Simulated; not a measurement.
# O2Na4SNi, PBE: a self-consistent calculation at fixed positions

Program: an electronic-structure code (development build), plane waves with its own PAW datasets. The cell is a crystal's, with a point defect. It was generated, and needn't be a real material.

## Input

Lengths are in Å, energies in eV and positions fractional. Keys for the starting density, mixing and convergence are left out.

```yaml
crystal:
  lattice:
    - [4.526712, 0.00102, -0.012733]
    - [0.00102, 4.546341, 0.002592]
    - [-0.022625, 0.004605, 7.991179]
  atoms:
    - { symbol: O, position: [0.027997, 0.995138, 0.211478] }
    - { symbol: O, position: [0.021314, 0.000151, 0.775467] }
    - { symbol: Na, position: [0.006507, 0.462136, 0.271455] }
    - { symbol: Na, position: [0.989658, 0.498447, 0.74679] }
    - { symbol: Na, position: [0.523876, 0.97427, 0.750603] }
    - { symbol: S, position: [0.495461, 0.497012, 0.480342] }
    - { symbol: Na, position: [0.996235, 0.953458, 0.512775] }
    - { symbol: Ni, position: [0.015531, 0.002586, 0.998496] }
kpoints:
  mp_grid: { grid: [4, 4, 3], shift: [0.5, 0.0, 0.0] }
magnetization:
  spin_polarized: false
scf:
  occupations: { method: fermi_dirac, width: 0.017 }
  lower_state_search: "off"
hamiltonian:
  pseudopotentials: { kind: paw }
  xc: pbe
basis:
  ecutwfc: 420
```

## Result

- Free energy: -13824.2366 eV per cell, -1728.0296 eV per atom (its zero depends on the PAW datasets)
- Energy extrapolated to zero smearing: -13824.2245 eV per cell
- Valence electrons: 72
- k-points at the start of the run: 24
- Spin: not polarised

Electrons near each atom are the smooth valence density's integral over a sphere (radii in Å: O 0.95, Na 1.40, S 1.32, Ni 1.38). The spheres may overlap, only waves up to 11 Å⁻¹ are summed, and the values aren't ionic charges.

| Atom | Electrons |
|---|---|
| O 1 | 5.59 |
| O 2 | 5.68 |
| Na 3 | 8.39 |
| Na 4 | 8.40 |
| Na 5 | 8.40 |
| S 6 | 5.19 |
| Na 7 | 8.41 |
| Ni 8 | 18.35 |

Long-wave Fourier components of the smooth valence density, as its integral over the cell times exp(-iG·r), in electrons:

| h k l | d, Å | Re | Im |
|---|---|---|---|
| 0 0 1 | 7.991 | 4.27 | 8.67 |
| 0 1 0 | 4.546 | 22.0 | 1.38 |
| 1 0 0 | 4.527 | 37.1 | -1.83 |
| 0 0 2 | 3.995 | -5.20 | 0.90 |
| 0 1 1 | 3.954 | 12.4 | 6.24 |
| 0 1 -1 | 3.950 | 18.0 | -10.3 |
| 1 0 -1 | 3.948 | 14.5 | 3.92 |
| 1 0 1 | 3.929 | 10.4 | -7.54 |
| 1 1 0 | 3.208 | 12.2 | -2.55 |
| 1 -1 0 | 3.207 | 12.7 | -0.88 |
| 1 0 -2 | 3.004 | 2.81 | -0.57 |
| 0 1 2 | 3.003 | 16.0 | -1.39 |
| 0 1 -2 | 2.999 | 14.4 | 5.43 |
| 1 0 2 | 2.987 | 2.81 | -1.66 |

This state isn't known to be the ground state.
